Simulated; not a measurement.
# Pt2F6, PBE with spin-orbit coupling: a self-consistent calculation at fixed positions

Program: an electronic-structure code (development build), plane waves with its own PAW datasets. The cell is a known structure type with other elements put in, then strained and with its atoms displaced. It was generated, and needn't be a real material.

## Input

Lengths are in Å, energies in eV and positions fractional. Keys for the starting density, mixing and convergence are left out.

```yaml
crystal:
  lattice:
    - [0.014194, -2.866157, 4.189463]
    - [2.357446, -1.615114, -4.138027]
    - [3.202919, 1.529516, 4.098795]
  atoms:
    - { symbol: Pt, position: [0.038161, 0.999296, 0.993357] }
    - { symbol: Pt, position: [0.552646, 0.570584, 0.506458] }
    - { symbol: F, position: [0.433335, 0.973664, 0.786689] }
    - { symbol: F, position: [0.082606, 0.25284, 0.749276] }
    - { symbol: F, position: [0.721053, 0.581572, 0.758946] }
    - { symbol: F, position: [0.549357, 0.093962, 0.232373] }
    - { symbol: F, position: [0.946586, 0.767248, 0.243977] }
    - { symbol: F, position: [0.232088, 0.429323, 0.293811] }
kpoints:
  mp_grid: { grid: [4, 4, 4], shift: [0.5, 0.5, 0.0] }
magnetization:
  noncollinear: true
  spin_orbit: true
scf:
  occupations: { method: fermi_dirac, width: 0.0101 }
hamiltonian:
  pseudopotentials: { kind: paw_fr }
  xc: pbe
basis:
  ecutwfc: 420
```

## Result

- Free energy: -29955.7198 eV per cell, -3744.4650 eV per atom (its zero depends on the PAW datasets)
- Energy extrapolated to zero smearing: -29955.7188 eV per cell
- Valence electrons: 78
- k-points at the start of the run: 32
- Spin: spinor wavefunctions, with every site's spin moment under 0.01 μB

Electrons near each atom are the smooth valence density's integral over a sphere (radii in Å: Pt 1.40, F 0.96). The spheres may overlap, only waves up to 11 Å⁻¹ are summed, and the values aren't ionic charges.

| Atom | Electrons |
|---|---|
| Pt 1 | 17.14 |
| Pt 2 | 17.07 |
| F 3 | 6.78 |
| F 4 | 6.64 |
| F 5 | 6.72 |
| F 6 | 6.60 |
| F 7 | 6.80 |
| F 8 | 6.66 |

Long-wave Fourier components of the smooth valence density, as its integral over the cell times exp(-iG·r), in electrons:

| h k l | d, Å | Re | Im |
|---|---|---|---|
| 0 0 1 | 4.624 | 0.97 | 1.21 |
| 0 1 0 | 4.208 | 2.12 | 3.61 |
| 1 0 0 | 4.175 | -0.44 | -0.58 |
| 1 -1 1 | 4.145 | -3.27 | -3.77 |
| 1 0 1 | 3.753 | 19.5 | -7.06 |
| 1 -1 0 | 3.729 | 24.2 | -3.80 |
| 0 1 -1 | 3.630 | 24.4 | -4.35 |
| 0 1 1 | 2.767 | 23.1 | -3.27 |
| 1 0 -1 | 2.699 | 19.0 | -2.50 |
| 1 -1 2 | 2.692 | 16.9 | 1.11 |
| 2 -1 1 | 2.538 | 3.45 | -7.08 |
| 1 1 0 | 2.534 | 0.36 | -7.21 |
| 1 -2 1 | 2.513 | 2.47 | -0.07 |
| 1 0 2 | 2.369 | 3.79 | 1.45 |

A later search on this cell and these settings reached a state 7.0 meV per atom lower, so the state above isn't the ground state.
